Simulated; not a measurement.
# Co2Ti, PBE: a self-consistent calculation at fixed positions

Program: an electronic-structure code (development build), plane waves with its own PAW datasets. The cell is a known structure type with other elements put in, at an estimated volume. It was generated, and needn't be a real material.

## Input

Lengths are in Å, energies in eV and positions fractional. Keys for the starting density, mixing and convergence are left out.

```yaml
crystal:
  lattice:
    - [0.0, 3.587186, 0.0]
    - [3.587186, 0.0, 0.0]
    - [1.793593, 1.793593, -4.38855]
  atoms:
    - { symbol: Co, position: [0.75, 0.25, 0.5] }
    - { symbol: Co, position: [0.25, 0.75, 0.5] }
    - { symbol: Ti, position: [0.0, 0.0, 0.0] }
kpoints:
  mp_grid: { grid: [5, 5, 4], shift: [0.0, 0.0, 0.5] }
magnetization:
  spin_polarized: false
scf:
  occupations: { method: fermi_dirac }
  lower_state_search: "off"
hamiltonian:
  pseudopotentials: { kind: paw }
  xc: pbe
basis:
  ecutwfc: 420
```

## Result

- Free energy: -12749.8281 eV per cell, -4249.9427 eV per atom (its zero depends on the PAW datasets)
- Energy extrapolated to zero smearing: -12749.6847 eV per cell
- Valence electrons: 46
- k-points at the start of the run: 30
- Spin: not polarised

Electrons near each atom are the smooth valence density's integral over a sphere (radii in Å: Co 1.39, Ti 1.40). The spheres may overlap, only waves up to 11 Å⁻¹ are summed, and the values aren't ionic charges.

| Atom | Electrons |
|---|---|
| Co 1 | 16.40 |
| Co 2 | 16.40 |
| Ti 3 | 10.43 |

Long-wave Fourier components of the smooth valence density, as the integral over the cell of the density times exp(-iG·r), in electrons:

| h k l | d, Å | Re | Im |
|---|---|---|---|
| 0 0 1 | 4.389 | -20.1 | 0.00 |
| 0 1 0 | 3.321 | 7.73 | 0.00 |
| 0 1 1 | 3.321 | 7.73 | 0.00 |
| 1 0 0 | 3.321 | 7.73 | 0.00 |
| 1 0 1 | 3.321 | 7.73 | 0.00 |
| 1 1 1 | 2.537 | -16.4 | 0.00 |
| 1 -1 0 | 2.537 | -16.4 | 0.00 |
| 0 1 2 | 2.267 | 5.48 | 0.00 |
| 0 1 -1 | 2.267 | 5.48 | 0.00 |
| 1 0 2 | 2.267 | 5.48 | 0.00 |
| 1 0 -1 | 2.267 | 5.48 | 0.00 |
| 1 1 0 | 2.196 | 26.0 | 0.00 |
| 1 1 2 | 2.196 | 26.0 | 0.00 |
| 1 -1 1 | 2.196 | 26.0 | 0.00 |

This state isn't known to be the ground state. Spin polarisation was switched off, and a magnetic state may lie much lower.
